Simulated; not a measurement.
# Ru3Zr3Si3, r2SCANh: a self-consistent calculation at fixed positions

Program: an electronic-structure code (development build), plane waves with its own PAW datasets. The cell matches entry 1527597 of the Crystallography Open Database, at 1.031 times its volume per atom.

## Input

Lengths are in Å, energies in eV and positions fractional. Keys for the starting density, mixing and convergence are left out.

```yaml
crystal:
  lattice:
    - [3.376046, 5.847482, 0.0]
    - [-3.376046, 5.847482, 0.0]
    - [0.0, 0.0, 3.709216]
  atoms:
    - { symbol: Ru, position: [0.248, 0.752, 0.0] }
    - { symbol: Ru, position: [0.752, 0.0, 0.0] }
    - { symbol: Ru, position: [0.0, 0.248, 0.0] }
    - { symbol: Zr, position: [0.58, 0.42, 0.5] }
    - { symbol: Zr, position: [0.42, 0.0, 0.5] }
    - { symbol: Zr, position: [0.0, 0.58, 0.5] }
    - { symbol: Si, position: [0.0, 0.0, 0.5] }
    - { symbol: Si, position: [0.3333, 0.3334, 0.0] }
    - { symbol: Si, position: [0.6667, 0.6666, 0.0] }
kpoints:
  mp_grid: { grid: [2, 2, 4], shift: [0, 0, 0] }
magnetization:
  spin_polarized: false
scf:
  occupations: { method: cold, width: 0.0968 }
hamiltonian:
  pseudopotentials: { kind: paw }
  xc: r2scanh
basis:
  ecutwfc: 500
```

## Result

The hybrid ran on the mesh above. Its free energy and density were then corrected to a 3×3×5 mesh, by adding the change that an r2SCAN run showed between the two meshes.

- Free energy: -32180.4607 eV per cell, -3575.6067 eV per atom (its zero depends on the PAW datasets)
- Valence electrons: 96
- k-points at the start of the run: 9
- Spin: not polarised

Electrons near each atom are the smooth valence density's integral over a sphere (radii in Å: Ru 1.40, Zr 1.40, Si 1.40). The spheres may overlap, only waves up to 11 Å⁻¹ are summed, and the values aren't ionic charges.

| Atom | Electrons |
|---|---|
| Ru 1 | 15.31 |
| Ru 2 | 15.31 |
| Ru 3 | 15.31 |
| Zr 4 | 10.02 |
| Zr 5 | 10.02 |
| Zr 6 | 10.02 |
| Si 7 | 3.88 |
| Si 8 | 3.78 |
| Si 9 | 3.78 |

Long-wave Fourier components of the smooth valence density, as its integral over the cell times exp(-iG·r), in electrons:

| h k l | d, Å | Re | Im |
|---|---|---|---|
| 0 1 0 | 5.848 | 6.93 | 0.00 |
| 1 0 0 | 5.848 | 6.94 | 0.00 |
| 1 1 0 | 5.848 | 6.94 | 0.00 |
| 0 0 1 | 3.709 | 14.1 | 0.00 |
| 1 2 0 | 3.376 | -14.2 | 9.11 |
| 1 -1 0 | 3.376 | -14.2 | 9.11 |
| 2 1 0 | 3.376 | -14.2 | -9.11 |
| 0 1 1 | 3.132 | 12.5 | 0.00 |
| 0 1 -1 | 3.132 | 12.5 | 0.00 |
| 1 0 1 | 3.132 | 12.5 | 0.00 |
| 1 0 -1 | 3.132 | 12.5 | 0.00 |
| 1 1 1 | 3.132 | 12.5 | 0.00 |
| 1 1 -1 | 3.132 | 12.5 | 0.00 |
| 0 2 0 | 2.924 | 2.21 | 0.00 |

This state isn't known to be the ground state.
